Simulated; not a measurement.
# La2NiO4, r2SCAN with spin-orbit coupling: a self-consistent calculation at fixed positions

Program: an electronic-structure code (development build), plane waves with its own PAW datasets. The cell is strained, with displaced atoms. It was generated, and needn't be a real material.

## Input

Lengths are in Å, energies in eV and positions fractional. Keys for the starting density, mixing and convergence are left out.

```yaml
crystal:
  lattice:
    - [-0.022397, 3.924606, -0.012175]
    - [3.961049, -0.022397, -0.009803]
    - [1.985365, 1.971024, -6.579011]
  atoms:
    - { symbol: La, position: [0.421335, 0.379214, 0.270747] }
    - { symbol: La, position: [0.662943, 0.637235, 0.716398] }
    - { symbol: Ni, position: [0.028771, 0.001656, 0.98638], spin: 2, spin_axis: [-0.00571, 0.99998, -0.0031] }
    - { symbol: O, position: [0.51608, 0.99915, 0.00338] }
    - { symbol: O, position: [0.032191, 0.515211, 0.984856] }
    - { symbol: O, position: [0.115401, 0.155446, 0.667022] }
    - { symbol: O, position: [0.758973, 0.857277, 0.355223] }
kpoints:
  mp_grid: { grid: [5, 5, 3], shift: [0.0, 0.0, 0.0] }
magnetization:
  noncollinear: true
  spin_orbit: true
scf:
  occupations: { method: gaussian, width: 0.0154 }
hamiltonian:
  pseudopotentials: { kind: paw_fr }
  xc: r2scan
basis:
  ecutwfc: 500
```

## Result

- Free energy: -20628.8460 eV per cell, -2946.9780 eV per atom (its zero depends on the PAW datasets)
- Energy extrapolated to zero smearing: -20628.8460 eV per cell
- Valence electrons: 64
- k-points at the start of the run: 75
- Spin: spinor wavefunctions
- Total spin moment of the cell: about (0.0, 2.0, 0.0) μB

Electrons near each atom are the smooth valence density's integral over a sphere (radii in Å: La 1.40, Ni 1.38, O 0.95). The spheres may overlap, only waves up to 11 Å⁻¹ are summed, and the values aren't ionic charges. The spin moments are the program's own, under a smooth weight round each atom that overlaps its neighbours', so an atom can show some of a neighbour's spin and they needn't add up to the total.

| Atom | Electrons | Spin moment (x, y, z), μB |
|---|---|---|
| La 1 | 8.09 | 0.00, 0.00, 0.00 |
| La 2 | 8.11 | 0.00, 0.00, 0.00 |
| Ni 3 | 17.95 | -0.01, 1.65, -0.01 |
| O 4 | 5.74 | 0.00, 0.22, 0.00 |
| O 5 | 5.74 | 0.00, 0.21, 0.00 |
| O 6 | 5.63 | 0.00, 0.10, 0.00 |
| O 7 | 5.64 | 0.00, 0.05, 0.00 |

Long-wave Fourier components of the smooth valence density, as its integral over the cell times exp(-iG·r), in electrons:

| h k l | d, Å | Re | Im |
|---|---|---|---|
| 0 0 1 | 6.568 | 18.9 | 2.21 |
| 0 1 1 | 3.797 | 11.5 | 0.69 |
| 0 1 0 | 3.787 | 13.3 | 0.54 |
| 1 0 1 | 3.767 | 13.6 | 1.72 |
| 1 0 0 | 3.754 | 10.8 | 0.66 |
| 0 0 2 | 3.284 | 11.1 | 2.87 |
| 0 1 2 | 2.945 | 11.5 | 3.30 |
| 1 0 2 | 2.931 | 11.6 | -3.14 |
| 0 1 -1 | 2.930 | 10.7 | -1.14 |
| 1 0 -1 | 2.913 | 10.5 | -10.3 |
| 1 -1 0 | 2.804 | 19.0 | 0.86 |
| 1 1 1 | 2.772 | 19.3 | 0.57 |
| 1 -1 1 | 2.579 | -0.09 | -1.44 |
| 1 -1 -1 | 2.578 | -1.76 | -4.59 |

This state isn't known to be the ground state.
